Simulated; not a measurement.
# Os6F12B4In4Lu12, PBEsol: a self-consistent calculation at fixed positions

Program: an electronic-structure code (development build), plane waves with its own PAW datasets. The cell is a stack of two films. It was generated, and needn't be a real material.

## Input

Lengths are in Å, energies in eV and positions fractional. Keys for the starting density, mixing and convergence are left out.

```yaml
crystal:
  lattice:
    - [4.901726, 0.024598, 0.038995]
    - [-0.022868, -4.519425, -0.020446]
    - [0.21426, 0.120841, 27.335559]
  atoms:
    - { symbol: Os, position: [0.860033, 0.264197, 0.02735] }
    - { symbol: Os, position: [0.871724, 0.267635, 0.124016] }
    - { symbol: Os, position: [0.858649, 0.268436, 0.217694] }
    - { symbol: Os, position: [0.365311, 0.759996, 0.068143] }
    - { symbol: Os, position: [0.358723, 0.78773, 0.167762] }
    - { symbol: Os, position: [0.346553, 0.768296, 0.263734] }
    - { symbol: F, position: [0.234966, 0.436613, 0.021789] }
    - { symbol: F, position: [0.231396, 0.436604, 0.121518] }
    - { symbol: F, position: [0.227572, 0.424059, 0.217921] }
    - { symbol: F, position: [0.485132, 0.115854, 0.026162] }
    - { symbol: F, position: [0.502516, 0.107487, 0.119343] }
    - { symbol: F, position: [0.500496, 0.112395, 0.214567] }
    - { symbol: F, position: [0.982738, 0.916603, 0.073419] }
    - { symbol: F, position: [0.002525, 0.935535, 0.168175] }
    - { symbol: F, position: [0.997863, 0.909354, 0.264744] }
    - { symbol: F, position: [0.755004, 0.625134, 0.07071] }
    - { symbol: F, position: [0.729178, 0.592979, 0.165329] }
    - { symbol: F, position: [0.735068, 0.621422, 0.264681] }
    - { symbol: B, position: [0.567788, 0.753359, 0.437283] }
    - { symbol: B, position: [0.568572, 0.75383, 0.607466] }
    - { symbol: B, position: [0.585382, 0.752218, 0.777435] }
    - { symbol: B, position: [0.558149, 0.755407, 0.942453] }
    - { symbol: In, position: [0.098735, 0.248193, 0.351322] }
    - { symbol: In, position: [0.067973, 0.253779, 0.521688] }
    - { symbol: In, position: [0.060337, 0.243669, 0.693006] }
    - { symbol: In, position: [0.087797, 0.287031, 0.859087] }
    - { symbol: Lu, position: [0.077594, 0.771822, 0.437428] }
    - { symbol: Lu, position: [0.0781, 0.779804, 0.60937] }
    - { symbol: Lu, position: [0.086639, 0.768947, 0.775242] }
    - { symbol: Lu, position: [0.05859, 0.747348, 0.946282] }
    - { symbol: Lu, position: [0.582823, 0.772719, 0.352153] }
    - { symbol: Lu, position: [0.580365, 0.773081, 0.521801] }
    - { symbol: Lu, position: [0.563531, 0.764706, 0.690925] }
    - { symbol: Lu, position: [0.577042, 0.792307, 0.862863] }
    - { symbol: Lu, position: [0.555716, 0.266437, 0.436016] }
    - { symbol: Lu, position: [0.573447, 0.254058, 0.608237] }
    - { symbol: Lu, position: [0.584242, 0.255715, 0.776206] }
    - { symbol: Lu, position: [0.575319, 0.260631, 0.944977] }
kpoints:
  mp_grid: { grid: [4, 4, 1], shift: [0.0, 0.0, 0.5] }
magnetization:
  spin_polarized: false
scf:
  occupations: { method: gaussian, width: 0.1582 }
  lower_state_search: "off"
hamiltonian:
  pseudopotentials: { kind: paw }
  xc: pbesol
basis:
  ecutwfc: 420
```

## Result

- Free energy: -275128.6485 eV per cell, -7240.2276 eV per atom (its zero depends on the PAW datasets)
- Energy extrapolated to zero smearing: -275128.4861 eV per cell
- Valence electrons: 544
- k-points at the start of the run: 10
- Spin: not polarised

Electrons near each atom are the smooth valence density's integral over a sphere (radii in Å: Os 1.40, F 0.96, B 1.15, In 1.40, Lu 1.40). The spheres may overlap, only waves up to 11 Å⁻¹ are summed, and the values aren't ionic charges.

| Atom | Electrons |
|---|---|
| Os 1 | 15.19 |
| Os 2 | 15.47 |
| Os 3 | 15.26 |
| Os 4 | 15.06 |
| Os 5 | 15.33 |
| Os 6 | 15.27 |
| F 7 | 6.78 |
| F 8 | 6.82 |
| F 9 | 6.82 |
| F 10 | 6.80 |
| F 11 | 6.81 |
| F 12 | 6.85 |
| F 13 | 6.81 |
| F 14 | 6.86 |
| F 15 | 6.82 |
| F 16 | 6.81 |
| F 17 | 6.82 |
| F 18 | 6.75 |
| B 19 | 3.13 |
| B 20 | 3.13 |
| B 21 | 3.08 |
| B 22 | 2.97 |
| In 23 | 11.44 |
| In 24 | 11.57 |
| In 25 | 11.62 |
| In 26 | 11.58 |
| Lu 27 | 23.00 |
| Lu 28 | 23.00 |
| Lu 29 | 23.00 |
| Lu 30 | 22.95 |
| Lu 31 | 23.01 |
| Lu 32 | 23.08 |
| Lu 33 | 23.13 |
| Lu 34 | 23.18 |
| Lu 35 | 23.19 |
| Lu 36 | 23.17 |
| Lu 37 | 23.17 |
| Lu 38 | 23.27 |

Long-wave Fourier components of the smooth valence density, as its integral over the cell times exp(-iG·r), in electrons:

| h k l | d, Å | Re | Im |
|---|---|---|---|
| 0 0 1 | 27.332 | 15.7 | -1.45 |
| 0 0 2 | 13.666 | 6.04 | -20.2 |
| 0 0 3 | 9.111 | -15.4 | -10.4 |
| 0 0 4 | 6.833 | -4.99 | 22.7 |
| 0 0 5 | 5.466 | 30.8 | -0.66 |
| 1 0 0 | 4.901 | -46.2 | 21.3 |
| 1 0 1 | 4.837 | 8.26 | -14.7 |
| 1 0 -1 | 4.811 | 26.7 | 12.5 |
| 1 0 2 | 4.637 | -2.13 | -9.49 |
| 1 0 -2 | 4.590 | 4.53 | 18.6 |
| 0 0 6 | 4.555 | -39.2 | 28.1 |
| 0 1 0 | 4.519 | 16.2 | 51.4 |
| 0 1 -1 | 4.465 | -3.93 | -29.1 |
| 0 1 1 | 4.452 | -14.0 | -22.0 |

This state isn't known to be the ground state.
